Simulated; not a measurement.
# P16, PBE: a self-consistent calculation at fixed positions

Program: an electronic-structure code (development build), plane waves with its own PAW datasets. The cell is strained, with displaced atoms. It was generated, and needn't be a real material.

## Input

Lengths are in Å, energies in eV and positions fractional. Keys for the starting density, mixing and convergence are left out.

```yaml
crystal:
  lattice:
    - [6.566883, 0.014577, -0.002599]
    - [1.631918, -5.223438, -4.209999]
    - [-1.628486, 5.540443, -4.588214]
  atoms:
    - { symbol: P, position: [0.051446, 0.826026, 0.061081] }
    - { symbol: P, position: [0.052227, 0.361539, 0.581981] }
    - { symbol: P, position: [0.539009, 0.877265, 0.067386] }
    - { symbol: P, position: [0.52949, 0.329861, 0.51996] }
    - { symbol: P, position: [0.168356, 0.337238, 0.092736] }
    - { symbol: P, position: [0.21469, 0.807353, 0.607053] }
    - { symbol: P, position: [0.693035, 0.326519, 0.111485] }
    - { symbol: P, position: [0.728307, 0.776766, 0.592391] }
    - { symbol: P, position: [0.449176, 0.632259, 0.429513] }
    - { symbol: P, position: [0.495805, 0.161033, 0.959611] }
    - { symbol: P, position: [0.939149, 0.651707, 0.390685] }
    - { symbol: P, position: [0.95179, 0.125931, 0.930017] }
    - { symbol: P, position: [0.303886, 0.183302, 0.387526] }
    - { symbol: P, position: [0.282408, 0.689029, 0.879218] }
    - { symbol: P, position: [0.779615, 0.184119, 0.396148] }
    - { symbol: P, position: [0.825986, 0.695456, 0.877593] }
kpoints:
  mp_grid: { grid: [3, 3, 3], shift: [0.0, 0.5, 0.0] }
magnetization:
  spin_polarized: false
scf:
  occupations: { method: fermi_dirac }
  lower_state_search: "off"
hamiltonian:
  pseudopotentials: { kind: paw }
  xc: pbe
basis:
  ecutwfc: 420
```

## Result

- Free energy: -12086.0067 eV per cell, -755.3754 eV per atom (its zero depends on the PAW datasets)
- Energy extrapolated to zero smearing: -12085.9640 eV per cell
- Valence electrons: 80
- k-points at the start of the run: 14
- Spin: not polarised

Electrons near each atom are the smooth valence density's integral over a sphere (radii in Å: P 1.39). The spheres may overlap, only waves up to 11 Å⁻¹ are summed, and the values aren't ionic charges.

| Atom | Electrons |
|---|---|
| P 1 | 4.94 |
| P 2 | 4.30 |
| P 3 | 4.44 |
| P 4 | 5.33 |
| P 5 | 4.39 |
| P 6 | 4.61 |
| P 7 | 4.89 |
| P 8 | 4.79 |
| P 9 | 4.70 |
| P 10 | 4.96 |
| P 11 | 4.46 |
| P 12 | 4.52 |
| P 13 | 4.81 |
| P 14 | 4.69 |
| P 15 | 4.75 |
| P 16 | 4.85 |

Long-wave Fourier components of the smooth valence density, as its integral over the cell times exp(-iG·r), in electrons:

| h k l | d, Å | Re | Im |
|---|---|---|---|
| 0 0 1 | 7.051 | 0.15 | -1.81 |
| 0 1 0 | 6.576 | -1.30 | 0.53 |
| 1 0 0 | 6.288 | 0.75 | 0.60 |
| 0 1 -1 | 5.375 | 14.6 | -0.29 |
| 1 0 -1 | 5.154 | 0.85 | -2.09 |
| 1 1 0 | 5.056 | -0.19 | 3.93 |
| 1 1 -1 | 4.831 | -0.36 | 0.78 |
| 0 1 1 | 4.391 | -0.64 | 0.60 |
| 1 0 1 | 4.337 | 2.67 | 2.13 |
| 1 -1 0 | 4.162 | -1.74 | -1.85 |
| 1 1 1 | 3.637 | 0.70 | 1.36 |
| 1 -1 1 | 3.605 | -3.28 | 0.77 |
| 1 -1 -1 | 3.564 | -0.80 | 0.01 |
| 0 0 2 | 3.526 | 16.1 | 1.50 |

This state isn't known to be the ground state.
